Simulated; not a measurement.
# Cd2Au2S4Cs, PBE: a self-consistent calculation at fixed positions

Program: an electronic-structure code (development build), plane waves with its own PAW datasets. The cell is a crystal's, with a point defect. It was generated, and needn't be a real material.

## Input

Lengths are in Å, energies in eV and positions fractional. Keys for the starting density, mixing and convergence are left out.

```yaml
crystal:
  lattice:
    - [6.613723, -0.014663, -0.018529]
    - [3.322514, -7.239778, -0.090894]
    - [0.016992, -0.070123, -6.190627]
  atoms:
    - { symbol: Cd, position: [0.802521, 0.024696, 0.47191] }
    - { symbol: Cd, position: [0.222483, 0.998103, 0.46316] }
    - { symbol: Au, position: [0.485865, 0.013077, 0.991181] }
    - { symbol: Au, position: [0.98735, 0.000964, 0.998604] }
    - { symbol: S, position: [0.601727, 0.775443, 0.696884] }
    - { symbol: S, position: [0.930273, 0.236276, 0.739726] }
    - { symbol: S, position: [0.395569, 0.192267, 0.330709] }
    - { symbol: S, position: [0.106704, 0.769488, 0.322836] }
    - { symbol: Cs, position: [0.219935, 0.510124, 0.746943] }
kpoints:
  mp_grid: { grid: [3, 3, 3], shift: [0.5, 0.0, 0.5] }
magnetization:
  spin_polarized: true
scf:
  occupations: { method: fermi_dirac }
hamiltonian:
  pseudopotentials: { kind: paw }
  xc: pbe
total_charge: 1
basis:
  ecutwfc: 420
```

## Result

- Free energy: -52093.5913 eV per cell, -5788.1768 eV per atom (its zero depends on the PAW datasets)
- Energy extrapolated to zero smearing: -52093.4702 eV per cell
- Valence electrons: 110
- k-points at the start of the run: 14
- Spin: collinear
- Total spin moment of the cell: about 1.3 μB

Electrons near each atom are the smooth valence density's integral over a sphere (radii in Å: Cd 1.40, Au 1.40, S 1.32, Cs 1.40). The spheres may overlap, only waves up to 11 Å⁻¹ are summed, and the values aren't ionic charges. The spin moments are the program's own, from other spheres that don't overlap.

| Atom | Electrons | Spin moment, μB |
|---|---|---|
| Cd 1 | 18.72 | 0.01 |
| Cd 2 | 18.81 | 0.02 |
| Au 3 | 17.61 | 0.11 |
| Au 4 | 17.70 | 0.06 |
| S 5 | 4.98 | 0.45 |
| S 6 | 5.16 | 0.10 |
| S 7 | 5.22 | 0.13 |
| S 8 | 5.27 | 0.06 |
| Cs 9 | 6.66 | 0.00 |

Long-wave Fourier components of the smooth valence density, as its integral over the cell times exp(-iG·r), in electrons:

| h k l | d, Å | Re | Im |
|---|---|---|---|
| 0 1 0 | 7.231 | 67.7 | -3.41 |
| 0 0 1 | 6.189 | -8.14 | 1.27 |
| 1 1 0 | 6.024 | 8.93 | 4.18 |
| 1 0 0 | 6.005 | 10.5 | -8.29 |
| 0 1 1 | 4.755 | -2.82 | -12.1 |
| 0 1 -1 | 4.651 | -2.77 | 11.8 |
| 1 1 1 | 4.348 | -4.80 | -2.48 |
| 1 0 -1 | 4.319 | -2.67 | 2.58 |
| 1 0 1 | 4.300 | -11.1 | 1.13 |
| 1 1 -1 | 4.286 | -13.4 | 4.71 |
| 1 2 0 | 3.904 | 10.1 | -3.80 |
| 1 -1 0 | 3.888 | 3.80 | 3.09 |
| 0 2 0 | 3.615 | 47.6 | -8.02 |
| 1 2 1 | 3.334 | 0.29 | 0.40 |

This state isn't known to be the ground state.
